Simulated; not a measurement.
# Ag4Li8Pb4, r2SCAN: a self-consistent calculation at fixed positions

Program: an electronic-structure code (development build), plane waves with its own PAW datasets. The cell is a slab in vacuum. It was generated, and needn't be a real material.

## Input

Lengths are in Å, energies in eV and positions fractional. Keys for the starting density, mixing and convergence are left out.

```yaml
crystal:
  lattice:
    - [4.728029, 0.0, 0.0]
    - [-2.34202, 4.11206, 0.0]
    - [0.0, 0.0, 31.51053829]
  atoms:
    - { symbol: Ag, position: [0.843915, 0.248372, 0.26975103] }
    - { symbol: Ag, position: [0.138119, 0.877026, 0.40037292] }
    - { symbol: Ag, position: [0.417111, 0.578289, 0.52955923] }
    - { symbol: Ag, position: [0.710479, 0.193471, 0.63371596] }
    - { symbol: Li, position: [0.507457, 0.597857, 0.33453108] }
    - { symbol: Li, position: [0.777956, 0.220929, 0.45522099] }
    - { symbol: Li, position: [0.062505, 0.878925, 0.57815591] }
    - { symbol: Li, position: [0.435108, 0.60384, 0.69516814] }
    - { symbol: Pb, position: [0.191563, 0.877374, 0.31115307] }
    - { symbol: Pb, position: [0.472856, 0.531771, 0.42215245] }
    - { symbol: Pb, position: [0.646934, 0.127042, 0.55804614] }
    - { symbol: Pb, position: [0.096043, 0.915131, 0.6807207] }
    - { symbol: Li, position: [0.804027, 0.248161, 0.36663021] }
    - { symbol: Li, position: [0.094399, 0.936214, 0.47289595] }
    - { symbol: Li, position: [0.447486, 0.598259, 0.60670608] }
    - { symbol: Li, position: [0.692462, 0.156478, 0.73024898] }
kpoints:
  mp_grid: { grid: [5, 5, 1], shift: [0.5, 0.0, 0.0] }
magnetization:
  spin_polarized: false
scf:
  occupations: { method: fermi_dirac }
  lower_state_search: "off"
hamiltonian:
  pseudopotentials: { kind: paw }
  xc: r2scan
efield:
  axis: 3
  dipole_correction: true
basis:
  ecutwfc: 500
```

## Result

- Free energy: -79739.9788 eV per cell, -4983.7487 eV per atom (its zero depends on the PAW datasets)
- Energy extrapolated to zero smearing: -79739.8973 eV per cell
- Valence electrons: 156
- k-points at the start of the run: 13
- Spin: not polarised

Electrons near each atom are the smooth valence density's integral over a sphere (radii in Å: Ag 1.40, Li 1.40, Pb 1.40). The spheres may overlap, only waves up to 11 Å⁻¹ are summed, and the values aren't ionic charges.

| Atom | Electrons |
|---|---|
| Ag 1 | 17.90 |
| Ag 2 | 18.22 |
| Ag 3 | 18.18 |
| Ag 4 | 18.23 |
| Li 5 | 2.73 |
| Li 6 | 2.60 |
| Li 7 | 2.75 |
| Li 8 | 2.70 |
| Pb 9 | 12.11 |
| Pb 10 | 12.19 |
| Pb 11 | 12.41 |
| Pb 12 | 12.12 |
| Li 13 | 2.60 |
| Li 14 | 2.74 |
| Li 15 | 2.84 |
| Li 16 | 2.42 |

Long-wave Fourier components of the smooth valence density, as the integral over the cell of the density times exp(-iG·r), in electrons:

| h k l | d, Å | Re | Im |
|---|---|---|---|
| 0 0 1 | 31.511 | -101 | -11.2 |
| 0 0 2 | 15.755 | 3.01 | -1.66 |
| 0 0 3 | 10.504 | 34.1 | 16.6 |
| 0 0 4 | 7.878 | -9.39 | -5.48 |
| 0 0 5 | 6.302 | -5.22 | -11.5 |
| 0 0 6 | 5.252 | -13.6 | -2.10 |
| 0 0 7 | 4.502 | 24.9 | 35.9 |
| 0 1 0 | 4.112 | 15.5 | -4.57 |
| 1 0 0 | 4.108 | -4.65 | 2.11 |
| 1 -1 0 | 4.090 | -20.6 | -2.35 |
| 0 1 1 | 4.077 | -0.68 | -1.21 |
| 0 1 -1 | 4.077 | -7.96 | -7.90 |
| 1 0 1 | 4.074 | 5.70 | -10.2 |
| 1 0 -1 | 4.074 | 23.8 | 19.0 |

This state isn't known to be the ground state.
